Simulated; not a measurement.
# Ce2Ag2Sm2, a composed functional: a self-consistent calculation at fixed positions

Program: an electronic-structure code (development build), plane waves with its own PAW datasets. The cell is a known structure type with other elements put in, at an estimated volume. It was generated, and needn't be a real material.

## Input

Lengths are in Å, energies in eV and positions fractional. Keys for the starting density, mixing and convergence are left out.

```yaml
crystal:
  lattice:
    - [2.424458, 4.199282, 0.0]
    - [-2.424458, 4.199282, 0.0]
    - [0.0, 0.0, 8.227856]
  atoms:
    - { symbol: Ce, position: [0.0, 0.0, 0.25] }
    - { symbol: Ce, position: [0.0, 0.0, 0.75] }
    - { symbol: Ag, position: [0.3333, 0.3334, 0.0052] }
    - { symbol: Ag, position: [0.6666, 0.6667, 0.5052] }
    - { symbol: Sm, position: [0.3333, 0.3334, 0.4547] }
    - { symbol: Sm, position: [0.6666, 0.6667, 0.9547] }
kpoints:
  mp_grid: { grid: [4, 4, 3], shift: [0.0, 0.0, 0.0] }
magnetization:
  spin_polarized: false
scf:
  occupations: { method: fermi_dirac }
  lower_state_search: standard
hamiltonian:
  pseudopotentials: { kind: paw }
  xc: { exchange: r2scan, correlation: pbe }
basis:
  ecutwfc: 500
```

## Result

- Free energy: -44888.0057 eV per cell, -7481.3343 eV per atom (its zero depends on the PAW datasets)
- Energy extrapolated to zero smearing: -44887.6731 eV per cell
- Valence electrons: 94
- k-points at the start of the run: 17
- Spin: not polarised

Electrons near each atom are the smooth valence density's integral over a sphere (radii in Å: Ce 1.40, Ag 1.40, Sm 1.40). The spheres may overlap, only waves up to 11 Å⁻¹ are summed, and the values aren't ionic charges.

| Atom | Electrons |
|---|---|
| Ce 1 | 9.30 |
| Ce 2 | 9.30 |
| Ag 3 | 18.22 |
| Ag 4 | 18.22 |
| Sm 5 | 13.86 |
| Sm 6 | 13.86 |

Long-wave Fourier components of the smooth valence density, as its integral over the cell times exp(-iG·r), in electrons:

| h k l | d, Å | Re | Im |
|---|---|---|---|
| 0 1 0 | 4.199 | -12.5 | 0.01 |
| 1 0 0 | 4.199 | -12.5 | -0.01 |
| 1 1 0 | 4.199 | -12.5 | 0.00 |
| 0 0 2 | 4.114 | 35.3 | 10.1 |
| 0 1 1 | 3.740 | -5.85 | -7.82 |
| 0 1 -1 | 3.740 | 5.85 | -7.83 |
| 1 0 1 | 3.740 | -5.85 | -7.83 |
| 1 0 -1 | 3.740 | 5.85 | -7.82 |
| 1 1 1 | 3.740 | 5.85 | 7.83 |
| 1 1 -1 | 3.740 | -5.85 | 7.83 |
| 0 1 2 | 2.939 | -28.0 | -3.71 |
| 0 1 -2 | 2.939 | -28.0 | 3.72 |
| 1 0 2 | 2.939 | -28.0 | -3.72 |
| 1 0 -2 | 2.939 | -28.0 | 3.71 |

This state isn't known to be the ground state.
